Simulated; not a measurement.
# Ta2S6Ag2, a composed functional: a self-consistent calculation at fixed positions

Program: an electronic-structure code (development build), plane waves with its own PAW datasets. The cell is a slab in vacuum. It was generated, and needn't be a real material.

## Input

Lengths are in Å, energies in eV and positions fractional. Keys for the starting density, mixing and convergence are left out.

```yaml
crystal:
  lattice:
    - [7.920271, 0.0, 0.0]
    - [-0.203163, -7.253306, 0.0]
    - [0.0, 0.0, 12.095967]
  atoms:
    - { symbol: Ta, position: [0.787996, 0.564967, 0.216013] }
    - { symbol: Ta, position: [0.225359, 0.541453, 0.061524] }
    - { symbol: S, position: [0.744554, 0.261667, 0.113634] }
    - { symbol: S, position: [0.266513, 0.883672, 0.181357] }
    - { symbol: Ag, position: [0.517801, 0.104479, 0.136721] }
    - { symbol: Ag, position: [0.030059, 0.072311, 0.12001] }
    - { symbol: S, position: [0.6048, 0.677991, 0.031103] }
    - { symbol: S, position: [0.038422, 0.421037, 0.221176] }
    - { symbol: S, position: [0.435858, 0.462813, 0.21413] }
    - { symbol: S, position: [0.899764, 0.661649, 0.031957] }
kpoints:
  mp_grid: { grid: [3, 3, 1], shift: [0.0, 0.5, 0.0] }
magnetization:
  spin_polarized: false
scf:
  occupations: { method: gaussian, width: 0.0377 }
  lower_state_search: "off"
hamiltonian:
  pseudopotentials: { kind: paw }
  xc: { exchange: r2scan, correlation: pbe }
basis:
  ecutwfc: 500
```

## Result

- Free energy: -40519.9841 eV per cell, -4051.9984 eV per atom (its zero depends on the PAW datasets)
- Energy extrapolated to zero smearing: -40519.9841 eV per cell
- Valence electrons: 100
- k-points at the start of the run: 5
- Spin: not polarised

Electrons near each atom are the smooth valence density's integral over a sphere (radii in Å: Ta 1.40, S 1.32, Ag 1.40). The spheres may overlap, only waves up to 11 Å⁻¹ are summed, and the values aren't ionic charges.

| Atom | Electrons |
|---|---|
| Ta 1 | 11.00 |
| Ta 2 | 10.67 |
| S 3 | 5.51 |
| S 4 | 5.18 |
| Ag 5 | 18.18 |
| Ag 6 | 17.92 |
| S 7 | 5.12 |
| S 8 | 5.44 |
| S 9 | 5.18 |
| S 10 | 5.29 |

Long-wave Fourier components of the smooth valence density, as its integral over the cell times exp(-iG·r), in electrons:

| h k l | d, Å | Re | Im |
|---|---|---|---|
| 0 0 1 | 12.096 | 59.8 | -65.7 |
| 1 0 0 | 7.917 | 3.75 | 1.43 |
| 0 1 0 | 7.253 | -2.44 | -7.44 |
| 1 0 1 | 6.624 | 4.60 | -2.75 |
| 1 0 -1 | 6.624 | 0.95 | 0.22 |
| 0 1 1 | 6.221 | -6.77 | -3.64 |
| 0 1 -1 | 6.221 | 13.1 | -2.76 |
| 0 0 2 | 6.048 | -6.05 | -62.2 |
| 1 -1 0 | 5.424 | -3.32 | -7.34 |
| 1 1 0 | 5.275 | -1.81 | -1.79 |
| 1 -1 1 | 4.949 | -10.2 | 4.12 |
| 1 -1 -1 | 4.949 | 8.05 | -3.88 |
| 1 1 1 | 4.835 | -3.13 | 4.57 |
| 1 1 -1 | 4.835 | 5.43 | 1.91 |

This state isn't known to be the ground state.
